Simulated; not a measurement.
# Sb2Pb6, PBE: a self-consistent calculation at fixed positions

Program: an electronic-structure code (development build), plane waves with its own PAW datasets. The cell is a known structure type with other elements put in, at an estimated volume. It was generated, and needn't be a real material.

## Input

Lengths are in Å, energies in eV and positions fractional. Keys for the starting density, mixing and convergence are left out.

```yaml
crystal:
  lattice:
    - [2.851984, 4.939779, 0.0]
    - [-2.851984, 4.939779, 0.0]
    - [0.0, 0.0, 10.123243]
  atoms:
    - { symbol: Sb, position: [0.3333, 0.3334, 0.25] }
    - { symbol: Sb, position: [0.6666, 0.6667, 0.75] }
    - { symbol: Pb, position: [0.0, 0.0, 0.25] }
    - { symbol: Pb, position: [0.0, 0.0, 0.75] }
    - { symbol: Pb, position: [0.3333, 0.3334, 0.583] }
    - { symbol: Pb, position: [0.6666, 0.6667, 0.083] }
    - { symbol: Pb, position: [0.3333, 0.3334, 0.917] }
    - { symbol: Pb, position: [0.6667, 0.6667, 0.417] }
kpoints:
  mp_grid: { grid: [4, 4, 2], shift: [0.0, 0.0, 0.0] }
magnetization:
  spin_polarized: false
scf:
  occupations: { method: fermi_dirac, width: 0.0212 }
  lower_state_search: "off"
hamiltonian:
  pseudopotentials: { kind: paw }
  xc: pbe
basis:
  ecutwfc: 420
```

## Result

- Free energy: -84406.2541 eV per cell, -10550.7818 eV per atom (its zero depends on the PAW datasets)
- Energy extrapolated to zero smearing: -84406.2435 eV per cell
- Valence electrons: 114
- k-points at the start of the run: 20
- Spin: not polarised

Electrons near each atom are the smooth valence density's integral over a sphere (radii in Å: Sb 1.40, Pb 1.40). The spheres may overlap, only waves up to 11 Å⁻¹ are summed, and the values aren't ionic charges.

| Atom | Electrons |
|---|---|
| Sb 1 | 12.93 |
| Sb 2 | 12.93 |
| Pb 3 | 11.90 |
| Pb 4 | 11.90 |
| Pb 5 | 11.89 |
| Pb 6 | 11.89 |
| Pb 7 | 11.89 |
| Pb 8 | 11.89 |

Long-wave Fourier components of the smooth valence density, as its integral over the cell times exp(-iG·r), in electrons:

| h k l | d, Å | Re | Im |
|---|---|---|---|
| 0 0 2 | 5.062 | -24.0 | 0.00 |
| 0 1 0 | 4.940 | -12.0 | 0.01 |
| 1 0 0 | 4.940 | -12.0 | -0.01 |
| 1 1 0 | 4.940 | -12.0 | 0.00 |
| 0 1 1 | 4.439 | -2.28 | 0.00 |
| 0 1 -1 | 4.439 | 2.28 | 0.00 |
| 1 0 1 | 4.439 | -2.29 | -0.01 |
| 1 0 -1 | 4.439 | 2.28 | 0.00 |
| 1 1 1 | 4.439 | 2.29 | 0.00 |
| 1 1 -1 | 4.439 | -2.28 | -0.01 |
| 0 1 2 | 3.535 | -16.0 | 0.00 |
| 0 1 -2 | 3.535 | -16.0 | 0.00 |
| 1 0 2 | 3.535 | -16.0 | 0.01 |
| 1 0 -2 | 3.535 | -16.0 | 0.00 |

This state isn't known to be the ground state.
